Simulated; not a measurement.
# Cu2Hg2Ba2, r2SCAN +U with spin-orbit coupling: a self-consistent calculation at fixed positions

Program: an electronic-structure code (development build), plane waves with its own PAW datasets. The cell is a known structure type with other elements put in, at an estimated volume. It was generated, and needn't be a real material.

## Input

Lengths are in Å, energies in eV and positions fractional. Keys for the starting density, mixing and convergence are left out.

```yaml
crystal:
  lattice:
    - [4.615186, 0.0, 0.0]
    - [-2.307593, 3.996872, 0.0]
    - [0.0, 0.0, 9.2167]
  atoms:
    - { symbol: Cu, position: [0.3333, 0.6667, 0.75] }
    - { symbol: Cu, position: [0.6666, 0.3333, 0.25] }
    - { symbol: Hg, position: [0.3333, 0.6667, 0.25] }
    - { symbol: Hg, position: [0.6666, 0.3333, 0.75] }
    - { symbol: Ba, position: [0.0, 0.0, 0.0] }
    - { symbol: Ba, position: [0.0, 0.0, 0.5] }
kpoints:
  mp_grid: { grid: [5, 5, 2], shift: [0.0, 0.0, 0.0] }
magnetization:
  noncollinear: true
  spin_orbit: true
scf:
  occupations: { method: fermi_dirac, width: 0.0758 }
hamiltonian:
  pseudopotentials: { kind: paw_fr }
  xc: r2scan
  hubbard:
    projectors: all-electron-ortho-atomic
    sites: [{ species: Hg, l: d, u_eff: 6.11 }]
basis:
  ecutwfc: 500
```

## Result

- Free energy: -52768.7380 eV per cell, -8794.7897 eV per atom (its zero depends on the PAW datasets)
- Energy extrapolated to zero smearing: -52768.7009 eV per cell
- Valence electrons: 98
- k-points at the start of the run: 18
- Spin: spinor wavefunctions, with every site's spin moment under 0.01 μB

Electrons near each atom are the smooth valence density's integral over a sphere (radii in Å: Cu 1.40, Hg 1.40, Ba 1.40). The spheres may overlap, only waves up to 11 Å⁻¹ are summed, and the values aren't ionic charges.

| Atom | Electrons |
|---|---|
| Cu 1 | 18.38 |
| Cu 2 | 18.38 |
| Hg 3 | 18.77 |
| Hg 4 | 18.77 |
| Ba 5 | 7.32 |
| Ba 6 | 7.32 |

Eigenvalues of the Hubbard occupation matrices (spin and orbital together):

- Hg 3 5d: 1.00 1.00 1.00 1.00 1.00 1.00 1.00 1.00 1.00 1.00
- Hg 4 5d: 1.00 1.00 1.00 1.00 1.00 1.00 1.00 1.00 1.00 1.00

Long-wave Fourier components of the smooth valence density, as its integral over the cell times exp(-iG·r), in electrons:

| h k l | d, Å | Re | Im |
|---|---|---|---|
| 0 0 2 | 4.608 | -54.3 | 0.00 |
| 0 1 0 | 3.997 | -21.1 | 0.00 |
| 1 0 0 | 3.997 | -21.1 | -0.01 |
| 1 -1 0 | 3.997 | -21.1 | -0.01 |
| 0 1 1 | 3.667 | -2.33 | 0.00 |
| 0 1 -1 | 3.667 | 2.33 | 0.00 |
| 1 0 1 | 3.667 | 2.33 | 0.00 |
| 1 0 -1 | 3.667 | -2.33 | 0.00 |
| 1 -1 1 | 3.667 | -2.33 | 0.00 |
| 1 -1 -1 | 3.667 | 2.33 | 0.00 |
| 0 1 2 | 3.019 | 34.1 | 0.00 |
| 0 1 -2 | 3.019 | 34.1 | 0.00 |
| 1 0 2 | 3.019 | 34.1 | 0.01 |
| 1 0 -2 | 3.019 | 34.1 | 0.01 |

This state isn't known to be the ground state.
